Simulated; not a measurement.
# Y2Sn6, a composed functional: a self-consistent calculation at fixed positions

Program: an electronic-structure code (development build), plane waves with its own PAW datasets. The cell is a known structure type with other elements put in, at an estimated volume. It was generated, and needn't be a real material.

## Input

Lengths are in Å, energies in eV and positions fractional. Keys for the starting density, mixing and convergence are left out.

```yaml
crystal:
  lattice:
    - [4.479648, 0.0, 0.0]
    - [2.239824, -11.481731, 0.0]
    - [0.0, 0.0, -4.34333]
  atoms:
    - { symbol: "Y", position: [0.4161, 0.1678, 0.75] }
    - { symbol: "Y", position: [0.5839, 0.8322, 0.25] }
    - { symbol: Sn, position: [0.0375, 0.925, 0.75] }
    - { symbol: Sn, position: [0.9625, 0.075, 0.25] }
    - { symbol: Sn, position: [0.8044, 0.3912, 0.75] }
    - { symbol: Sn, position: [0.1956, 0.6088, 0.25] }
    - { symbol: Sn, position: [0.697, 0.606, 0.75] }
    - { symbol: Sn, position: [0.303, 0.394, 0.25] }
kpoints:
  mp_grid: { grid: [4, 2, 4], shift: [0.5, 0.5, 0.0] }
magnetization:
  spin_polarized: false
scf:
  occupations: { method: fermi_dirac }
  lower_state_search: "off"
hamiltonian:
  pseudopotentials: { kind: paw }
  xc: { exchange: r2scan, correlation: pbe }
basis:
  ecutwfc: 500
```

## Result

- Free energy: -43949.9818 eV per cell, -5493.7477 eV per atom (its zero depends on the PAW datasets)
- Energy extrapolated to zero smearing: -43949.9117 eV per cell
- Valence electrons: 106
- k-points at the start of the run: 12
- Spin: not polarised

Electrons near each atom are the smooth valence density's integral over a sphere (radii in Å: Y 1.40, Sn 1.40). The spheres may overlap, only waves up to 11 Å⁻¹ are summed, and the values aren't ionic charges.

| Atom | Electrons |
|---|---|
| Y 1 | 8.71 |
| Y 2 | 8.71 |
| Sn 3 | 12.35 |
| Sn 4 | 12.35 |
| Sn 5 | 12.37 |
| Sn 6 | 12.37 |
| Sn 7 | 12.37 |
| Sn 8 | 12.37 |

Long-wave Fourier components of the smooth valence density, as the integral over the cell of the density times exp(-iG·r), in electrons:

| h k l | d, Å | Re | Im |
|---|---|---|---|
| 0 1 0 | 11.482 | -7.76 | 0.00 |
| 0 2 0 | 5.741 | 15.3 | 0.00 |
| 1 0 0 | 4.397 | 8.11 | 0.00 |
| 1 1 0 | 4.397 | 8.11 | 0.00 |
| 0 1 1 | 4.062 | 2.92 | 0.00 |
| 0 1 -1 | 4.062 | -2.92 | 0.00 |
| 1 2 0 | 3.866 | 14.8 | 0.00 |
| 1 -1 0 | 3.866 | 14.8 | 0.00 |
| 0 3 0 | 3.827 | 7.13 | 0.00 |
| 0 2 1 | 3.464 | -4.86 | 0.00 |
| 0 2 -1 | 3.464 | 4.86 | 0.00 |
| 1 3 0 | 3.207 | 16.1 | 0.00 |
| 1 -2 0 | 3.207 | 16.1 | 0.00 |
| 1 0 1 | 3.090 | -22.3 | 0.00 |

This state isn't known to be the ground state.
